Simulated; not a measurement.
# B7, r2SCAN: a self-consistent calculation at fixed positions

Program: an electronic-structure code (development build), plane waves with its own PAW datasets. The cell is disordered. It was generated, and needn't be a real material.

## Input

Lengths are in Å, energies in eV and positions fractional. Keys for the starting density, mixing and convergence are left out.

```yaml
crystal:
  lattice:
    - [3.952923, 0.503105, -0.588076]
    - [0.574473, 4.23263, 0.239517]
    - [-0.568438, -0.301683, 3.533179]
  atoms:
    - { symbol: B, position: [0.870889, 0.086441, 0.551982] }
    - { symbol: B, position: [0.582818, 0.84797, 0.113437] }
    - { symbol: B, position: [0.06822, 0.479869, 0.381672] }
    - { symbol: B, position: [0.386614, 0.037342, 0.561047] }
    - { symbol: B, position: [0.069773, 0.86481, 0.081986] }
    - { symbol: B, position: [0.627098, 0.562111, 0.565408] }
    - { symbol: B, position: [0.636533, 0.294863, 0.013884] }
kpoints:
  mp_grid: { grid: [5, 4, 5], shift: [0.5, 0.0, 0.5] }
magnetization:
  spin_polarized: false
scf:
  occupations: { method: cold, width: 0.0165 }
  lower_state_search: "off"
hamiltonian:
  pseudopotentials: { kind: paw }
  xc: r2scan
basis:
  ecutwfc: 500
```

## Result

- Free energy: -1085.2959 eV per cell, -155.0423 eV per atom (its zero depends on the PAW datasets)
- Energy extrapolated to zero smearing: -1085.2959 eV per cell
- Valence electrons: 21
- k-points at the start of the run: 51
- Spin: not polarised

Electrons near each atom are the smooth valence density's integral over a sphere (radii in Å: B 1.15). The spheres may overlap, only waves up to 11 Å⁻¹ are summed, and the values aren't ionic charges.

| Atom | Electrons |
|---|---|
| B 1 | 2.84 |
| B 2 | 2.87 |
| B 3 | 2.62 |
| B 4 | 2.91 |
| B 5 | 2.75 |
| B 6 | 2.73 |
| B 7 | 2.72 |

Long-wave Fourier components of the smooth valence density, as its integral over the cell times exp(-iG·r), in electrons:

| h k l | d, Å | Re | Im |
|---|---|---|---|
| 0 1 0 | 4.144 | 1.68 | 0.21 |
| 1 0 0 | 3.714 | -0.81 | 2.02 |
| 0 0 1 | 3.413 | -1.40 | -1.20 |
| 1 1 0 | 3.178 | 0.56 | -0.62 |
| 1 0 -1 | 3.017 | -0.10 | 1.47 |
| 0 1 1 | 2.674 | 1.49 | 1.09 |
| 1 1 -1 | 2.667 | 0.69 | 0.40 |
| 0 1 -1 | 2.597 | -0.26 | 0.47 |
| 1 -1 0 | 2.481 | -0.64 | -0.48 |
| 1 -1 -1 | 2.261 | -0.61 | -1.27 |
| 1 0 1 | 2.199 | -0.50 | -0.31 |
| 1 1 1 | 2.089 | 1.03 | 1.10 |
| 0 2 0 | 2.072 | 0.91 | 0.36 |
| 1 2 0 | 2.033 | 0.58 | -0.29 |

This state isn't known to be the ground state.
